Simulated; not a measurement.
# Bi4O4Cl4, r2SCAN: a self-consistent calculation at fixed positions

Program: an electronic-structure code (development build), plane waves with its own PAW datasets. The cell is a slab in vacuum. It was generated, and needn't be a real material.

## Input

Lengths are in Å, energies in eV and positions fractional. Keys for the starting density, mixing and convergence are left out.

```yaml
crystal:
  lattice:
    - [7.511977, 0.0, 0.0]
    - [0.143392, -8.558922, 0.0]
    - [0.0, 0.0, 19.86822934]
  atoms:
    - { symbol: Bi, position: [0.177569, 0.393756, 0.4278187] }
    - { symbol: Bi, position: [0.167502, 0.983331, 0.52297007] }
    - { symbol: Bi, position: [0.841543, 0.693695, 0.47750779] }
    - { symbol: Bi, position: [0.82829, 0.27609, 0.56969123] }
    - { symbol: O, position: [0.99933, 0.897831, 0.43058271] }
    - { symbol: O, position: [0.006853, 0.48663, 0.52270536] }
    - { symbol: O, position: [0.999719, 0.19419, 0.47775787] }
    - { symbol: O, position: [0.993153, 0.780464, 0.5721813] }
    - { symbol: Cl, position: [0.645941, 0.390119, 0.43469794] }
    - { symbol: Cl, position: [0.648721, 0.998737, 0.52842883] }
    - { symbol: Cl, position: [0.354041, 0.687871, 0.48025641] }
    - { symbol: Cl, position: [0.369027, 0.279529, 0.56785061] }
kpoints:
  mp_grid: { grid: [3, 2, 1], shift: [0.5, 0.5, 0.0] }
magnetization:
  spin_polarized: false
scf:
  occupations: { method: fermi_dirac, width: 0.0164 }
  lower_state_search: "off"
hamiltonian:
  pseudopotentials: { kind: paw }
  xc: r2scan
efield:
  axis: 3
  dipole_correction: true
  amplitude: -0.166
basis:
  ecutwfc: 500
```

## Result

- Free energy: -56247.6941 eV per cell, -4687.3078 eV per atom (its zero depends on the PAW datasets)
- Energy extrapolated to zero smearing: -56247.6941 eV per cell
- Valence electrons: 112
- k-points at the start of the run: 3
- Spin: not polarised

Electrons near each atom are the smooth valence density's integral over a sphere (radii in Å: Bi 1.40, O 0.95, Cl 1.28). The spheres may overlap, only waves up to 11 Å⁻¹ are summed, and the values aren't ionic charges.

| Atom | Electrons |
|---|---|
| Bi 1 | 12.38 |
| Bi 2 | 12.50 |
| Bi 3 | 12.53 |
| Bi 4 | 12.40 |
| O 5 | 5.46 |
| O 6 | 5.49 |
| O 7 | 5.51 |
| O 8 | 5.45 |
| Cl 9 | 6.11 |
| Cl 10 | 6.13 |
| Cl 11 | 6.12 |
| Cl 12 | 6.12 |

Long-wave Fourier components of the smooth valence density, as the integral over the cell of the density times exp(-iG·r), in electrons:

| h k l | d, Å | Re | Im |
|---|---|---|---|
| 0 0 1 | 19.868 | -105 | 0.51 |
| 0 0 2 | 9.934 | 84.3 | -0.91 |
| 0 1 0 | 8.559 | -3.95 | -8.28 |
| 0 1 1 | 7.861 | 6.23 | 12.6 |
| 0 1 -1 | 7.861 | -0.48 | 0.06 |
| 1 0 0 | 7.511 | 32.8 | -0.08 |
| 1 0 1 | 7.026 | -34.9 | -0.24 |
| 1 0 -1 | 7.026 | -26.7 | 0.35 |
| 0 0 3 | 6.623 | -56.9 | 1.14 |
| 0 1 2 | 6.484 | -6.13 | -12.4 |
| 0 1 -2 | 6.484 | 5.98 | 9.95 |
| 1 0 2 | 5.991 | 32.0 | 0.53 |
| 1 0 -2 | 5.991 | 18.4 | -0.53 |
| 1 1 0 | 5.693 | 0.36 | 1.37 |

This state isn't known to be the ground state.
